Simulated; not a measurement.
# F12Bi2Pt, r2SCAN: a self-consistent calculation at fixed positions

Program: an electronic-structure code (development build), plane waves with its own PAW datasets. The cell is a known structure type with other elements put in, at an estimated volume. It was generated, and needn't be a real material.

## Input

Lengths are in Å, energies in eV and positions fractional. Keys for the starting density, mixing and convergence are left out.

```yaml
crystal:
  lattice:
    - [5.233507, 0.0, 0.0]
    - [2.357716, 5.074616, 0.0]
    - [0.167326, 2.299162, 8.658946]
  atoms:
    - { symbol: F, position: [0.323, 0.245, 0.223] }
    - { symbol: F, position: [0.677, 0.755, 0.777] }
    - { symbol: F, position: [0.134, 0.789, 0.286] }
    - { symbol: F, position: [0.866, 0.211, 0.714] }
    - { symbol: F, position: [0.682, 0.764, 0.126] }
    - { symbol: F, position: [0.318, 0.236, 0.874] }
    - { symbol: F, position: [0.771, 0.237, 0.37] }
    - { symbol: F, position: [0.229, 0.763, 0.63] }
    - { symbol: Bi, position: [0.7261, 0.01872, 0.22639] }
    - { symbol: Bi, position: [0.2739, 0.98128, 0.77361] }
    - { symbol: F, position: [0.684, 0.773, 0.427] }
    - { symbol: F, position: [0.316, 0.227, 0.573] }
    - { symbol: F, position: [0.8, 0.25, 0.048] }
    - { symbol: F, position: [0.2, 0.75, 0.952] }
    - { symbol: Pt, position: [0.5, 0.5, 0.5] }
kpoints:
  mp_grid: { grid: [4, 4, 2], shift: [0.5, 0.5, 0.0] }
magnetization:
  spin_polarized: false
scf:
  occupations: { method: fermi_dirac, width: 0.1141 }
  lower_state_search: "off"
hamiltonian:
  pseudopotentials: { kind: paw }
  xc: r2scan
total_charge: 2
basis:
  ecutwfc: 500
```

## Result

- Free energy: -47071.1681 eV per cell, -3138.0779 eV per atom (its zero depends on the PAW datasets)
- Energy extrapolated to zero smearing: -47071.0237 eV per cell
- Valence electrons: 130
- k-points at the start of the run: 16
- Spin: not polarised

Electrons near each atom are the smooth valence density's integral over a sphere (radii in Å: F 0.96, Bi 1.40, Pt 1.40). The spheres may overlap, only waves up to 11 Å⁻¹ are summed, and the values aren't ionic charges.

| Atom | Electrons |
|---|---|
| F 1 | 6.65 |
| F 2 | 6.65 |
| F 3 | 6.65 |
| F 4 | 6.65 |
| F 5 | 6.64 |
| F 6 | 6.64 |
| F 7 | 6.67 |
| F 8 | 6.67 |
| Bi 9 | 13.28 |
| Bi 10 | 13.28 |
| F 11 | 6.69 |
| F 12 | 6.69 |
| F 13 | 6.62 |
| F 14 | 6.62 |
| Pt 15 | 16.16 |

Long-wave Fourier components of the smooth valence density, as its integral over the cell times exp(-iG·r), in electrons:

| h k l | d, Å | Re | Im |
|---|---|---|---|
| 0 0 1 | 8.659 | -12.0 | 0.00 |
| 0 1 0 | 4.905 | 15.0 | 0.00 |
| 0 1 1 | 4.832 | 13.4 | 0.00 |
| 1 0 0 | 4.725 | -19.1 | 0.00 |
| 1 1 0 | 4.504 | 12.9 | 0.00 |
| 0 0 2 | 4.330 | -12.2 | 0.00 |
| 1 0 -1 | 4.322 | -11.8 | 0.00 |
| 1 1 1 | 4.259 | 12.1 | 0.00 |
| 1 0 1 | 3.993 | 37.3 | 0.00 |
| 0 1 -1 | 3.864 | 14.5 | 0.00 |
| 1 1 -1 | 3.776 | -34.5 | 0.00 |
| 0 1 2 | 3.760 | -34.0 | 0.00 |
| 1 1 2 | 3.378 | 16.0 | 0.00 |
| 1 0 -2 | 3.353 | -13.2 | 0.00 |

This state isn't known to be the ground state.
